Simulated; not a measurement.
# Al2LuGe2, r2SCAN: a self-consistent calculation at fixed positions

Program: an electronic-structure code (development build), plane waves with its own PAW datasets. The cell is strained, with displaced atoms. It was generated, and needn't be a real material.

## Input

Lengths are in Å, energies in eV and positions fractional. Keys for the starting density, mixing and convergence are left out.

```yaml
crystal:
  lattice:
    - [4.120215, 0.003407, 0.009715]
    - [-2.057157, 3.56978, -0.006378]
    - [0.015449, -0.002792, 6.543662]
  atoms:
    - { symbol: Al, position: [0.437097, 0.713967, 0.657368] }
    - { symbol: Al, position: [0.68777, 0.389965, 0.393928] }
    - { symbol: Lu, position: [0.030274, 0.991293, 0.948838] }
    - { symbol: Ge, position: [0.320295, 0.666385, 0.237377] }
    - { symbol: Ge, position: [0.654045, 0.260972, 0.717665] }
kpoints:
  mp_grid: { grid: [5, 5, 3], shift: [0.5, 0.0, 0.0] }
magnetization:
  spin_polarized: false
scf:
  occupations: { method: fermi_dirac }
  lower_state_search: "off"
hamiltonian:
  pseudopotentials: { kind: paw }
  xc: r2scan
basis:
  ecutwfc: 500
```

## Result

- Free energy: -24429.6496 eV per cell, -4885.9299 eV per atom (its zero depends on the PAW datasets)
- Energy extrapolated to zero smearing: -24429.6258 eV per cell
- Valence electrons: 59
- k-points at the start of the run: 38
- Spin: not polarised

Electrons near each atom are the smooth valence density's integral over a sphere (radii in Å: Al 1.40, Lu 1.40, Ge 1.40). The spheres may overlap, only waves up to 11 Å⁻¹ are summed, and the values aren't ionic charges.

| Atom | Electrons |
|---|---|
| Al 1 | 2.65 |
| Al 2 | 2.36 |
| Lu 3 | 22.92 |
| Ge 4 | 13.18 |
| Ge 5 | 13.81 |

Long-wave Fourier components of the smooth valence density, as its integral over the cell times exp(-iG·r), in electrons:

| h k l | d, Å | Re | Im |
|---|---|---|---|
| 0 0 1 | 6.544 | 17.1 | 7.40 |
| 1 0 0 | 3.572 | 6.62 | -3.92 |
| 0 1 0 | 3.571 | 11.8 | -0.12 |
| 1 -1 0 | 3.566 | 3.36 | -2.38 |
| 0 0 2 | 3.272 | -5.30 | 5.19 |
| 1 0 1 | 3.140 | 2.12 | -2.08 |
| 1 -1 1 | 3.138 | 32.3 | 1.40 |
| 0 1 -1 | 3.136 | -0.58 | -6.50 |
| 0 1 1 | 3.134 | 34.2 | 13.7 |
| 1 0 -1 | 3.130 | 33.2 | -9.68 |
| 1 -1 -1 | 3.126 | 2.66 | -5.39 |
| 1 0 2 | 2.417 | 22.9 | 10.2 |
| 1 -1 2 | 2.416 | 23.5 | 7.09 |
| 0 1 -2 | 2.413 | 19.1 | -8.58 |

This state isn't known to be the ground state.
